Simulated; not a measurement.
# F6PdNi, r2SCAN +U: a self-consistent calculation at fixed positions

Program: an electronic-structure code (development build), plane waves with its own PAW datasets. The cell is a known structure type with other elements put in, at an estimated volume. It was generated, and needn't be a real material.

## Input

Lengths are in Å, energies in eV and positions fractional. Keys for the starting density, mixing and convergence are left out.

```yaml
crystal:
  lattice:
    - [2.43492168, 4.21740276, 0.0]
    - [-2.43492168, 4.21740276, 0.0]
    - [0.0, -2.81160151, 4.48943466]
  atoms:
    - { symbol: F, position: [0.244, 0.624, 0.775] }
    - { symbol: F, position: [0.907, 0.244, 0.775] }
    - { symbol: F, position: [0.624, 0.907, 0.775] }
    - { symbol: F, position: [0.756, 0.376, 0.225] }
    - { symbol: F, position: [0.093, 0.756, 0.225] }
    - { symbol: F, position: [0.376, 0.093, 0.225] }
    - { symbol: Pd, position: [0.0, 0.0, 0.0], spin: 1.0 }
    - { symbol: Ni, position: [0.5, 0.5, 0.5], spin: -2.0 }
kpoints:
  mp_grid: { grid: [5, 5, 4], shift: [0.5, 0.5, 0.5] }
magnetization:
  spin_polarized: true
scf:
  occupations: { method: fermi_dirac }
hamiltonian:
  pseudopotentials: { kind: paw }
  xc: r2scan
  hubbard:
    projectors: atomic
    sites:
      - { species: Ni, l: d, u_eff: 1.6 }
      - { species: Pd, l: d, u_eff: 3.81 }
basis:
  ecutwfc: 500
```

## Result

- Free energy: -17683.2499 eV per cell, -2210.4062 eV per atom (its zero depends on the PAW datasets)
- Energy extrapolated to zero smearing: -17683.2499 eV per cell
- Valence electrons: 78
- k-points at the start of the run: 50
- Spin: collinear
- Total spin moment of the cell: about -2.0 μB

Electrons near each atom are the smooth valence density's integral over a sphere (radii in Å: F 0.96, Pd 1.40, Ni 1.38). The spheres may overlap, only waves up to 11 Å⁻¹ are summed, and the values aren't ionic charges. The spin moments are the program's own, from other spheres that don't overlap.

| Atom | Electrons | Spin moment, μB |
|---|---|---|
| F 1 | 6.80 | -0.03 |
| F 2 | 6.80 | -0.03 |
| F 3 | 6.80 | -0.03 |
| F 4 | 6.80 | -0.03 |
| F 5 | 6.80 | -0.03 |
| F 6 | 6.80 | -0.03 |
| Pd 7 | 19.24 | -0.03 |
| Ni 8 | 17.30 | -1.75 |

Long-wave Fourier components of the smooth valence density, as its integral over the cell times exp(-iG·r), in electrons:

| h k l | d, Å | Re | Im |
|---|---|---|---|
| 0 0 1 | 4.489 | 4.79 | 0.00 |
| 0 1 0 | 4.025 | 0.60 | 0.00 |
| 1 1 -1 | 4.025 | 0.60 | 0.00 |
| 1 0 0 | 4.025 | 0.60 | 0.00 |
| 0 1 -1 | 3.574 | 30.2 | 0.00 |
| 1 1 0 | 3.574 | 30.2 | 0.00 |
| 1 0 -1 | 3.574 | 30.2 | 0.00 |
| 0 1 1 | 2.631 | 20.3 | 0.00 |
| 1 0 1 | 2.631 | 20.3 | 0.00 |
| 1 1 -2 | 2.631 | 20.3 | 0.00 |
| 1 2 -1 | 2.435 | 7.58 | 0.00 |
| 1 -1 0 | 2.435 | 7.58 | 0.00 |
| 2 1 -1 | 2.435 | 7.58 | 0.00 |
| 0 1 -2 | 2.270 | -3.51 | 0.00 |

This state isn't known to be the ground state.
